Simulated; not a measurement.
# Hf2Si2Se2, a composed functional: a self-consistent calculation at fixed positions

Program: an electronic-structure code (development build), plane waves with its own PAW datasets. The cell is a slab in vacuum. It was generated, and needn't be a real material.

## Input

Lengths are in Å, energies in eV and positions fractional. Keys for the starting density, mixing and convergence are left out.

```yaml
crystal:
  lattice:
    - [8.20176, 0.0, 0.0]
    - [-0.130469, 3.66282, 0.0]
    - [0.0, 0.0, 14.51317]
  atoms:
    - { symbol: Hf, position: [0.251079, 0.825677, 0.178616] }
    - { symbol: Hf, position: [0.736898, 0.498867, 0.048524] }
    - { symbol: Si, position: [0.019252, 0.923259, 0.060283] }
    - { symbol: Si, position: [0.021714, 0.407856, 0.180691] }
    - { symbol: Se, position: [0.598949, 0.872956, 0.183648] }
    - { symbol: Se, position: [0.39008, 0.472114, 0.070325] }
kpoints:
  mp_grid: { grid: [3, 5, 1], shift: [0.0, 0.0, 0.0] }
magnetization:
  spin_polarized: false
scf:
  occupations: { method: cold, width: 0.0103 }
  lower_state_search: "off"
hamiltonian:
  pseudopotentials: { kind: paw }
  xc: { exchange: b88, correlation: lyp }
basis:
  ecutwfc: 420
```

## Result

- Free energy: -43727.5317 eV per cell, -7287.9219 eV per atom (its zero depends on the PAW datasets)
- Energy extrapolated to zero smearing: -43727.5317 eV per cell
- Valence electrons: 92
- k-points at the start of the run: 8
- Spin: not polarised

Electrons near each atom are the smooth valence density's integral over a sphere (radii in Å: Hf 1.40, Si 1.40, Se 1.40). The spheres may overlap, only waves up to 11 Å⁻¹ are summed, and the values aren't ionic charges.

| Atom | Electrons |
|---|---|
| Hf 1 | 24.23 |
| Hf 2 | 23.76 |
| Si 3 | 3.28 |
| Si 4 | 3.42 |
| Se 5 | 14.97 |
| Se 6 | 15.18 |

Long-wave Fourier components of the smooth valence density, as the integral over the cell of the density times exp(-iG·r), in electrons:

| h k l | d, Å | Re | Im |
|---|---|---|---|
| 0 0 1 | 14.513 | 60.9 | -56.5 |
| 1 0 0 | 8.197 | -19.2 | -1.79 |
| 0 0 2 | 7.257 | 4.34 | -59.6 |
| 1 0 1 | 7.137 | -23.7 | 19.1 |
| 1 0 -1 | 7.137 | -1.93 | -5.97 |
| 1 0 2 | 5.433 | -6.57 | 35.1 |
| 1 0 -2 | 5.433 | 5.77 | 6.98 |
| 0 0 3 | 4.838 | -19.1 | -23.0 |
| 1 0 3 | 4.166 | 15.8 | 30.1 |
| 1 0 -3 | 4.166 | -4.83 | 17.4 |
| 2 0 0 | 4.098 | -30.0 | -3.72 |
| 2 0 1 | 3.944 | -28.5 | 19.8 |
| 2 0 -1 | 3.944 | -14.2 | -14.2 |
| 0 1 0 | 3.663 | -13.9 | 23.7 |

This state isn't known to be the ground state.
